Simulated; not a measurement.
# Sr2Pd4, HSE06: a self-consistent calculation at fixed positions

Program: an electronic-structure code (development build), plane waves with its own PAW datasets. The cell is a known structure type with other elements put in, at an estimated volume. It was generated, and needn't be a real material.

## Input

Lengths are in Å, energies in eV and positions fractional. Keys for the starting density, mixing and convergence are left out.

```yaml
crystal:
  lattice:
    - [-2.247338, 3.580918, 3.937145]
    - [4.494677, 0.0, 0.0]
    - [2.247338, 3.580918, -3.937145]
  atoms:
    - { symbol: Sr, position: [0.8, 0.55, 0.7] }
    - { symbol: Sr, position: [0.2, 0.45, 0.3] }
    - { symbol: Pd, position: [0.22, 0.16, 0.9] }
    - { symbol: Pd, position: [0.6, 0.16, 0.28] }
    - { symbol: Pd, position: [0.78, 0.84, 0.1] }
    - { symbol: Pd, position: [0.4, 0.84, 0.72] }
kpoints:
  mp_grid: { grid: [2, 3, 2], shift: [0, 0, 0] }
magnetization:
  spin_polarized: false
scf:
  occupations: { method: fermi_dirac, width: 0.0145 }
hamiltonian:
  pseudopotentials: { kind: paw }
  xc: hse06
basis:
  ecutwfc: 420
```

## Result

The hybrid ran on the mesh above. Its free energy and density were then corrected to a 4×5×4 mesh, by adding the change that a PBE run showed between the two meshes.

- Free energy: -34997.7490 eV per cell, -5832.9582 eV per atom (its zero depends on the PAW datasets)
- Valence electrons: 92
- k-points at the start of the run: 6
- Spin: not polarised

Electrons near each atom are the smooth valence density's integral over a sphere (radii in Å: Sr 1.40, Pd 1.40). The spheres may overlap, only waves up to 11 Å⁻¹ are summed, and the values aren't ionic charges.

| Atom | Electrons |
|---|---|
| Sr 1 | 8.08 |
| Sr 2 | 8.08 |
| Pd 3 | 17.38 |
| Pd 4 | 17.38 |
| Pd 5 | 17.38 |
| Pd 6 | 17.38 |

Long-wave Fourier components of the smooth valence density, as the integral over the cell of the density times exp(-iG·r), in electrons:

| h k l | d, Å | Re | Im |
|---|---|---|---|
| 0 0 1 | 5.298 | 14.8 | 0.00 |
| 1 0 0 | 5.298 | -14.8 | 0.00 |
| 1 0 -1 | 3.937 | -13.9 | 0.00 |
| 1 -1 -1 | 3.904 | 18.3 | 0.00 |
| 0 1 0 | 3.904 | 18.4 | 0.00 |
| 1 0 1 | 3.581 | 27.5 | 0.00 |
| 0 1 -1 | 2.737 | 19.2 | 0.00 |
| 1 1 0 | 2.737 | -19.2 | 0.00 |
| 1 -1 -2 | 2.737 | 19.2 | 0.00 |
| 2 -1 -1 | 2.737 | -19.2 | 0.00 |
| 0 0 2 | 2.649 | -19.5 | 0.00 |
| 2 0 0 | 2.649 | -19.5 | 0.00 |
| 0 1 2 | 2.639 | 23.8 | 0.00 |
| 1 1 1 | 2.639 | 23.8 | 0.00 |

This state isn't known to be the ground state.
